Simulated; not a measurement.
# Hf16, a composed functional: a self-consistent calculation at fixed positions

Program: an electronic-structure code (development build), plane waves with its own PAW datasets. The cell is a slab in vacuum. It was generated, and needn't be a real material.

## Input

Lengths are in Å, energies in eV and positions fractional. Keys for the starting density, mixing and convergence are left out.

```yaml
crystal:
  lattice:
    - [3.208411, 0.0, 0.0]
    - [-0.146898, -4.899002, 0.0]
    - [0.0, 0.0, 38.17200016]
  atoms:
    - { symbol: Hf, position: [0.711414, 0.195958, 0.27421962] }
    - { symbol: Hf, position: [0.271104, 0.209306, 0.34578157] }
    - { symbol: Hf, position: [0.766004, 0.194511, 0.41688029] }
    - { symbol: Hf, position: [0.223184, 0.175129, 0.48889648] }
    - { symbol: Hf, position: [0.67517, 0.131598, 0.56074806] }
    - { symbol: Hf, position: [0.186362, 0.130627, 0.63222276] }
    - { symbol: Hf, position: [0.714535, 0.08355, 0.70388994] }
    - { symbol: Hf, position: [0.152072, 0.079013, 0.77732369] }
    - { symbol: Hf, position: [0.732905, 0.759148, 0.22267631] }
    - { symbol: Hf, position: [0.261673, 0.738896, 0.29786043] }
    - { symbol: Hf, position: [0.751817, 0.685201, 0.37053592] }
    - { symbol: Hf, position: [0.206201, 0.679089, 0.44417026] }
    - { symbol: Hf, position: [0.714461, 0.661438, 0.51811221] }
    - { symbol: Hf, position: [0.218615, 0.611619, 0.58362611] }
    - { symbol: Hf, position: [0.720492, 0.63174, 0.65354653] }
    - { symbol: Hf, position: [0.188113, 0.592, 0.73114933] }
kpoints:
  mp_grid: { grid: [6, 4, 1], shift: [0.0, 0.5, 0.0] }
magnetization:
  spin_polarized: false
scf:
  occupations: { method: cold, width: 0.0778 }
  lower_state_search: "off"
hamiltonian:
  pseudopotentials: { kind: paw }
  xc:
    exchange: { pbe: { weight: 1.0, kappa: 0.99, mu: 0.1099 } }
    correlation: pbe
efield:
  axis: 3
  dipole_correction: true
basis:
  ecutwfc: 420
```

## Result

- Free energy: -249033.3646 eV per cell, -15564.5853 eV per atom (its zero depends on the PAW datasets)
- Energy extrapolated to zero smearing: -249033.3618 eV per cell
- Valence electrons: 416
- k-points at the start of the run: 12
- Spin: not polarised

Electrons near each atom are the smooth valence density's integral over a sphere (radii in Å: Hf 1.40). The spheres may overlap, only waves up to 11 Å⁻¹ are summed, and the values aren't ionic charges.

| Atom | Electrons |
|---|---|
| Hf 1 | 24.02 |
| Hf 2 | 24.08 |
| Hf 3 | 24.06 |
| Hf 4 | 24.05 |
| Hf 5 | 24.14 |
| Hf 6 | 24.08 |
| Hf 7 | 24.01 |
| Hf 8 | 23.82 |
| Hf 9 | 23.77 |
| Hf 10 | 24.05 |
| Hf 11 | 24.06 |
| Hf 12 | 24.05 |
| Hf 13 | 24.13 |
| Hf 14 | 24.15 |
| Hf 15 | 24.06 |
| Hf 16 | 23.94 |

Long-wave Fourier components of the smooth valence density, as its integral over the cell times exp(-iG·r), in electrons:

| h k l | d, Å | Re | Im |
|---|---|---|---|
| 0 0 1 | 38.172 | -223 | 2.40 |
| 0 0 2 | 19.086 | -48.2 | -1.36 |
| 0 0 3 | 12.724 | 51.4 | 1.91 |
| 0 0 4 | 9.543 | 40.0 | -6.15 |
| 0 0 5 | 7.634 | -9.12 | 6.11 |
| 0 0 6 | 6.362 | -30.0 | 0.68 |
| 0 0 7 | 5.453 | -3.82 | -3.04 |
| 0 1 0 | 4.899 | 18.2 | 8.84 |
| 0 1 1 | 4.859 | 23.7 | 10.0 |
| 0 1 -1 | 4.859 | -12.8 | -3.83 |
| 0 0 8 | 4.771 | 12.7 | -4.36 |
| 0 1 2 | 4.745 | -9.88 | -4.93 |
| 0 1 -2 | 4.745 | -36.0 | -15.5 |
| 0 1 3 | 4.572 | -21.6 | -9.03 |

This state isn't known to be the ground state.
